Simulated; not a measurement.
# PbRe3, HSE06: a self-consistent calculation at fixed positions

Program: an electronic-structure code (development build), plane waves with its own PAW datasets. The cell is a known structure type with other elements put in, at an estimated volume. It was generated, and needn't be a real material.

## Input

Lengths are in Å, energies in eV and positions fractional. Keys for the starting density, mixing and convergence are left out.

```yaml
crystal:
  lattice:
    - [4.013313, 0.0, 0.0]
    - [0.0, 4.013313, 0.0]
    - [0.0, 0.0, 4.013313]
  atoms:
    - { symbol: Pb, position: [0.0, 0.0, 0.0] }
    - { symbol: Re, position: [0.0, 0.5, 0.5] }
    - { symbol: Re, position: [0.5, 0.0, 0.5] }
    - { symbol: Re, position: [0.5, 0.5, 0.0] }
kpoints:
  mp_grid: { grid: [3, 3, 3], shift: [0, 0, 0] }
magnetization:
  spin_polarized: false
scf:
  occupations: { method: fermi_dirac }
hamiltonian:
  pseudopotentials: { kind: paw }
  xc: hse06
basis:
  ecutwfc: 420
```

## Result

The hybrid ran on the mesh above. Its free energy and density were then corrected to a 5×5×5 mesh, by adding the change that a PBE run showed between the two meshes.

- Free energy: -44512.3603 eV per cell, -11128.0901 eV per atom (its zero depends on the PAW datasets)
- Valence electrons: 59
- k-points at the start of the run: 4
- Spin: not polarised

Electrons near each atom are the smooth valence density's integral over a sphere (radii in Å: Pb 1.40, Re 1.40). The spheres may overlap, only waves up to 11 Å⁻¹ are summed, and the values aren't ionic charges.

| Atom | Electrons |
|---|---|
| Pb 1 | 12.55 |
| Re 2 | 13.76 |
| Re 3 | 13.76 |
| Re 4 | 13.76 |

Long-wave Fourier components of the smooth valence density, as its integral over the cell times exp(-iG·r), in electrons:

| h k l | d, Å | Re | Im |
|---|---|---|---|
| 0 0 1 | 4.013 | -1.05 | 0.00 |
| 0 1 0 | 4.013 | -1.05 | 0.00 |
| 1 0 0 | 4.013 | -1.05 | 0.00 |
| 0 1 1 | 2.838 | -0.62 | 0.00 |
| 0 1 -1 | 2.838 | -0.62 | 0.00 |
| 1 0 1 | 2.838 | -0.62 | 0.00 |
| 1 0 -1 | 2.838 | -0.62 | 0.00 |
| 1 1 0 | 2.838 | -0.62 | 0.00 |
| 1 -1 0 | 2.838 | -0.62 | 0.00 |
| 1 1 1 | 2.317 | 22.8 | 0.00 |
| 1 1 -1 | 2.317 | 22.8 | 0.00 |
| 1 -1 1 | 2.317 | 22.8 | 0.00 |
| 1 -1 -1 | 2.317 | 22.8 | 0.00 |
| 0 0 2 | 2.007 | 17.9 | 0.00 |

This state isn't known to be the ground state.
